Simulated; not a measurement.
# Li3SmBi2, r2SCAN: a self-consistent calculation at fixed positions

Program: an electronic-structure code (development build), plane waves with its own PAW datasets. The cell is a slab in vacuum. It was generated, and needn't be a real material.

## Input

Lengths are in Å, energies in eV and positions fractional. Keys for the starting density, mixing and convergence are left out.

```yaml
crystal:
  lattice:
    - [4.555673, 0.0, 0.0]
    - [-0.079824, -7.466112, 0.0]
    - [0.0, 0.0, 19.73389506]
  atoms:
    - { symbol: Li, position: [0.436524, 0.63987, 0.43073098] }
    - { symbol: Li, position: [0.913344, 0.360463, 0.51936557] }
    - { symbol: Li, position: [0.401089, 0.498932, 0.56926902] }
    - { symbol: Sm, position: [0.446322, 0.991031, 0.5683723] }
    - { symbol: Bi, position: [0.387328, 0.227521, 0.44107992] }
    - { symbol: Bi, position: [0.924895, 0.746565, 0.50400968] }
kpoints:
  mp_grid: { grid: [4, 3, 1], shift: [0.5, 0.0, 0.0] }
magnetization:
  spin_polarized: true
scf:
  occupations: { method: fermi_dirac }
hamiltonian:
  pseudopotentials: { kind: paw }
  xc: r2scan
efield:
  axis: 3
  dipole_correction: true
  amplitude: -0.261
basis:
  ecutwfc: 500
```

## Result

- Free energy: -33696.4452 eV per cell, -5616.0742 eV per atom (its zero depends on the PAW datasets)
- Energy extrapolated to zero smearing: -33696.3685 eV per cell
- Valence electrons: 55
- k-points at the start of the run: 6
- Spin: collinear
- Total spin moment of the cell: about 6.0 μB

Electrons near each atom are the smooth valence density's integral over a sphere (radii in Å: Li 1.40, Sm 1.40, Bi 1.40). The spheres may overlap, only waves up to 11 Å⁻¹ are summed, and the values aren't ionic charges. The spin moments are the program's own, from other spheres that don't overlap.

| Atom | Electrons | Spin moment, μB |
|---|---|---|
| Li 1 | 2.47 | -0.01 |
| Li 2 | 2.60 | 0.01 |
| Li 3 | 2.44 | 0.00 |
| Sm 4 | 13.73 | 5.71 |
| Bi 5 | 12.85 | 0.03 |
| Bi 6 | 12.99 | -0.04 |

Long-wave Fourier components of the smooth valence density, as its integral over the cell times exp(-iG·r), in electrons:

| h k l | d, Å | Re | Im |
|---|---|---|---|
| 0 0 1 | 19.734 | -51.1 | 1.92 |
| 0 0 2 | 9.867 | 40.6 | -3.15 |
| 0 1 0 | 7.466 | 9.58 | 0.89 |
| 0 1 1 | 6.983 | -12.9 | 2.82 |
| 0 1 -1 | 6.983 | -4.05 | -5.91 |
| 0 0 3 | 6.578 | -26.6 | 3.45 |
| 0 1 2 | 5.954 | 13.4 | -4.31 |
| 0 1 -2 | 5.954 | -2.33 | 10.9 |
| 0 1 3 | 4.936 | -11.1 | 3.39 |
| 0 1 -3 | 4.936 | 8.04 | -14.4 |
| 0 0 4 | 4.934 | 12.5 | -2.97 |
| 1 0 0 | 4.555 | -11.3 | -6.97 |
| 1 0 1 | 4.439 | 8.29 | 5.00 |
| 1 0 -1 | 4.439 | 10.5 | 6.80 |

This state isn't known to be the ground state. An open f shell has many self-consistent states, and a run often ends in a higher one.
